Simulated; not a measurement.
# Fe2O4, PBE +U: a self-consistent calculation at fixed positions

Program: an electronic-structure code (development build), plane waves with its own PAW datasets. The cell is a known structure type with other elements put in, at an estimated volume. It was generated, and needn't be a real material.

## Input

Lengths are in Å, energies in eV and positions fractional. Keys for the starting density, mixing and convergence are left out.

```yaml
crystal:
  lattice:
    - [4.59050099, 0.0, 0.0]
    - [0.0, 4.59050099, 0.0]
    - [0.0, 0.0, 3.01757352]
  atoms:
    - { symbol: Fe, position: [0.0, 0.0, 0.0], spin: 4.0 }
    - { symbol: Fe, position: [0.5, 0.5, 0.5], spin: -4.0 }
    - { symbol: O, position: [0.304, 0.304, 0.0] }
    - { symbol: O, position: [0.696, 0.696, 0.0] }
    - { symbol: O, position: [0.804, 0.196, 0.5] }
    - { symbol: O, position: [0.196, 0.804, 0.5] }
kpoints:
  mp_grid: { grid: [4, 4, 6], shift: [0.0, 0.0, 0.0] }
magnetization:
  spin_polarized: true
scf:
  occupations: { method: fermi_dirac }
hamiltonian:
  pseudopotentials: { kind: paw }
  xc: pbe
  hubbard:
    projectors: all-electron-ortho-atomic
    sites: [{ species: Fe, l: d, u_eff: 5.52 }]
basis:
  ecutwfc: 420
```

## Result

- Free energy: -11221.1565 eV per cell, -1870.1927 eV per atom (its zero depends on the PAW datasets)
- Energy extrapolated to zero smearing: -11221.1241 eV per cell
- Valence electrons: 56
- k-points at the start of the run: 28
- Spin: collinear
- Total spin moment of the cell: about -8.2 μB

Electrons near each atom are the smooth valence density's integral over a sphere (radii in Å: Fe 1.40, O 0.95). The spheres may overlap, only waves up to 11 Å⁻¹ are summed, and the values aren't ionic charges. The spin moments are the program's own, from other spheres that don't overlap.

| Atom | Electrons | Spin moment, μB |
|---|---|---|
| Fe 1 | 15.99 | -3.70 |
| Fe 2 | 15.99 | -3.70 |
| O 3 | 5.63 | 0.00 |
| O 4 | 5.63 | 0.00 |
| O 5 | 5.63 | 0.00 |
| O 6 | 5.63 | 0.00 |

Long-wave Fourier components of the smooth valence density, as its integral over the cell times exp(-iG·r), in electrons:

| h k l | d, Å | Re | Im |
|---|---|---|---|
| 1 1 0 | 3.246 | 25.0 | 0.00 |
| 1 -1 0 | 3.246 | 25.0 | 0.00 |
| 0 1 1 | 2.522 | 14.7 | 0.00 |
| 0 1 -1 | 2.522 | 14.7 | 0.00 |
| 1 0 1 | 2.522 | 14.7 | 0.00 |
| 1 0 -1 | 2.522 | 14.7 | 0.00 |
| 0 2 0 | 2.295 | 7.71 | 0.00 |
| 2 0 0 | 2.295 | 7.71 | 0.00 |
| 1 1 1 | 2.210 | -12.1 | 0.00 |
| 1 1 -1 | 2.210 | -12.1 | 0.00 |
| 1 -1 1 | 2.210 | 12.1 | 0.00 |
| 1 -1 -1 | 2.210 | 12.1 | 0.00 |
| 1 2 0 | 2.053 | 7.38 | 0.00 |
| 1 -2 0 | 2.053 | -7.38 | 0.00 |

This state isn't known to be the ground state.
